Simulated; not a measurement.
# VF3K, a composed functional: a self-consistent calculation at fixed positions

Program: an electronic-structure code (development build), plane waves with its own PAW datasets. The cell is strained, with displaced atoms. It was generated, and needn't be a real material.

## Input

Lengths are in Å, energies in eV and positions fractional. Keys for the starting density, mixing and convergence are left out.

```yaml
crystal:
  lattice:
    - [4.09668, 0.049762, 0.013949]
    - [0.049762, 4.168536, -0.011608]
    - [0.013949, -0.011608, 4.262592]
  atoms:
    - { symbol: V, position: [0.507632, 0.524809, 0.512229], spin: 2.0 }
    - { symbol: F, position: [0.5093, 0.473148, 0.998902] }
    - { symbol: F, position: [0.966211, 0.532079, 0.542846] }
    - { symbol: F, position: [0.483223, 0.975266, 0.515776] }
    - { symbol: K, position: [0.022915, 0.020519, 0.003163] }
kpoints:
  mp_grid: { grid: [5, 4, 4], shift: [0, 0, 0] }
magnetization:
  spin_polarized: true
scf:
  occupations: { method: fermi_dirac }
hamiltonian:
  pseudopotentials: { kind: paw }
  xc:
    exchange: pbe
    correlation: pbe
    exx: { coeff: 0.207, omega: 0.146 }
basis:
  ecutwfc: 420
```

## Result

- Free energy: -6880.3329 eV per cell, -1376.0666 eV per atom (its zero depends on the PAW datasets)
- Energy extrapolated to zero smearing: -6880.3329 eV per cell
- Valence electrons: 43
- k-points at the start of the run: 42
- Spin: collinear
- Total spin moment of the cell: about 3.0 μB

Electrons near each atom are the smooth valence density's integral over a sphere (radii in Å: V 1.40, F 0.96, K 1.40). The spheres may overlap, only waves up to 11 Å⁻¹ are summed, and the values aren't ionic charges. The spin moments are the program's own, from other spheres that don't overlap.

| Atom | Electrons | Spin moment, μB |
|---|---|---|
| V 1 | 12.54 | 2.08 |
| F 2 | 6.75 | 0.02 |
| F 3 | 6.79 | 0.03 |
| F 4 | 6.79 | 0.03 |
| K 5 | 7.82 | 0.00 |

Long-wave Fourier components of the smooth valence density, as its integral over the cell times exp(-iG·r), in electrons:

| h k l | d, Å | Re | Im |
|---|---|---|---|
| 0 0 1 | 4.263 | -9.65 | 3.01 |
| 0 1 0 | 4.168 | -9.69 | 1.91 |
| 1 0 0 | 4.096 | -10.0 | 0.59 |
| 0 1 -1 | 2.988 | 8.06 | -3.14 |
| 0 1 1 | 2.972 | 7.04 | -6.47 |
| 1 0 1 | 2.963 | 7.70 | -1.22 |
| 1 1 0 | 2.957 | 7.59 | -3.92 |
| 1 0 -1 | 2.943 | 8.24 | -1.46 |
| 1 -1 0 | 2.887 | 7.90 | -2.34 |
| 1 1 1 | 2.431 | 11.2 | 0.97 |
| 1 1 -1 | 2.429 | 10.7 | 3.47 |
| 1 -1 1 | 2.400 | 11.0 | -1.43 |
| 1 -1 -1 | 2.381 | 10.0 | 0.85 |
| 0 0 2 | 2.131 | 21.7 | -4.07 |

This state isn't known to be the ground state.
